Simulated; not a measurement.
# Ge8Li4Ca4, PBE: a self-consistent calculation at fixed positions

Program: an electronic-structure code (development build), plane waves with its own PAW datasets. The cell is strained, with displaced atoms. It was generated, and needn't be a real material.

## Input

Lengths are in Å, energies in eV and positions fractional. Keys for the starting density, mixing and convergence are left out.

```yaml
crystal:
  lattice:
    - [8.289942, 0.056248, 0.047634]
    - [0.027392, 3.859797, 0.018304]
    - [0.063571, 0.050162, 10.499136]
  atoms:
    - { symbol: Ge, position: [0.676953, 0.209548, 0.705838] }
    - { symbol: Ge, position: [0.859466, 0.735089, 0.168585] }
    - { symbol: Ge, position: [0.133633, 0.271329, 0.821843] }
    - { symbol: Ge, position: [0.313954, 0.772518, 0.301409] }
    - { symbol: Li, position: [0.005741, 0.31683, 0.607378] }
    - { symbol: Li, position: [0.48359, 0.740178, 0.138123] }
    - { symbol: Li, position: [0.456448, 0.193212, 0.866623] }
    - { symbol: Li, position: [0.986334, 0.742096, 0.352213] }
    - { symbol: Ge, position: [0.207292, 0.266621, 0.437189] }
    - { symbol: Ge, position: [0.288464, 0.709544, 0.937129] }
    - { symbol: Ge, position: [0.726994, 0.292756, 0.040256] }
    - { symbol: Ge, position: [0.773645, 0.821192, 0.575692] }
    - { symbol: Ca, position: [0.1871, 0.192417, 0.139679] }
    - { symbol: Ca, position: [0.352135, 0.805947, 0.675575] }
    - { symbol: Ca, position: [0.614806, 0.224858, 0.341529] }
    - { symbol: Ca, position: [0.892186, 0.723206, 0.872064] }
kpoints:
  mp_grid: { grid: [2, 5, 2], shift: [0.5, 0.0, 0.5] }
magnetization:
  spin_polarized: false
scf:
  occupations: { method: fermi_dirac }
  lower_state_search: "off"
hamiltonian:
  pseudopotentials: { kind: paw }
  xc: pbe
basis:
  ecutwfc: 420
```

## Result

- Free energy: -42450.2448 eV per cell, -2653.1403 eV per atom (its zero depends on the PAW datasets)
- Energy extrapolated to zero smearing: -42450.1533 eV per cell
- Valence electrons: 164
- k-points at the start of the run: 10
- Spin: not polarised

Electrons near each atom are the smooth valence density's integral over a sphere (radii in Å: Ge 1.40, Li 1.40, Ca 1.40). The spheres may overlap, only waves up to 11 Å⁻¹ are summed, and the values aren't ionic charges.

| Atom | Electrons |
|---|---|
| Ge 1 | 13.08 |
| Ge 2 | 12.95 |
| Ge 3 | 13.05 |
| Ge 4 | 13.17 |
| Li 5 | 2.82 |
| Li 6 | 2.98 |
| Li 7 | 3.01 |
| Li 8 | 2.90 |
| Ge 9 | 12.93 |
| Ge 10 | 13.06 |
| Ge 11 | 12.89 |
| Ge 12 | 13.04 |
| Ca 13 | 8.60 |
| Ca 14 | 8.49 |
| Ca 15 | 8.40 |
| Ca 16 | 8.60 |

Long-wave Fourier components of the smooth valence density, as its integral over the cell times exp(-iG·r), in electrons:

| h k l | d, Å | Re | Im |
|---|---|---|---|
| 0 0 1 | 10.498 | 8.62 | 2.85 |
| 1 0 0 | 8.289 | 5.07 | -4.24 |
| 1 0 1 | 6.543 | 0.83 | 1.68 |
| 1 0 -1 | 6.469 | 13.1 | -1.26 |
| 0 0 2 | 5.249 | -9.60 | 2.57 |
| 1 0 2 | 4.458 | 40.8 | 4.77 |
| 1 0 -2 | 4.411 | -33.2 | 3.06 |
| 2 0 0 | 4.144 | -55.6 | 2.15 |
| 2 0 1 | 3.870 | 8.38 | 8.63 |
| 0 1 0 | 3.859 | 4.01 | -0.26 |
| 2 0 -1 | 3.840 | -9.29 | 6.48 |
| 0 1 1 | 3.634 | -0.48 | 4.21 |
| 0 1 -1 | 3.611 | -20.3 | 0.78 |
| 1 1 0 | 3.517 | -3.18 | 4.08 |

This state isn't known to be the ground state.
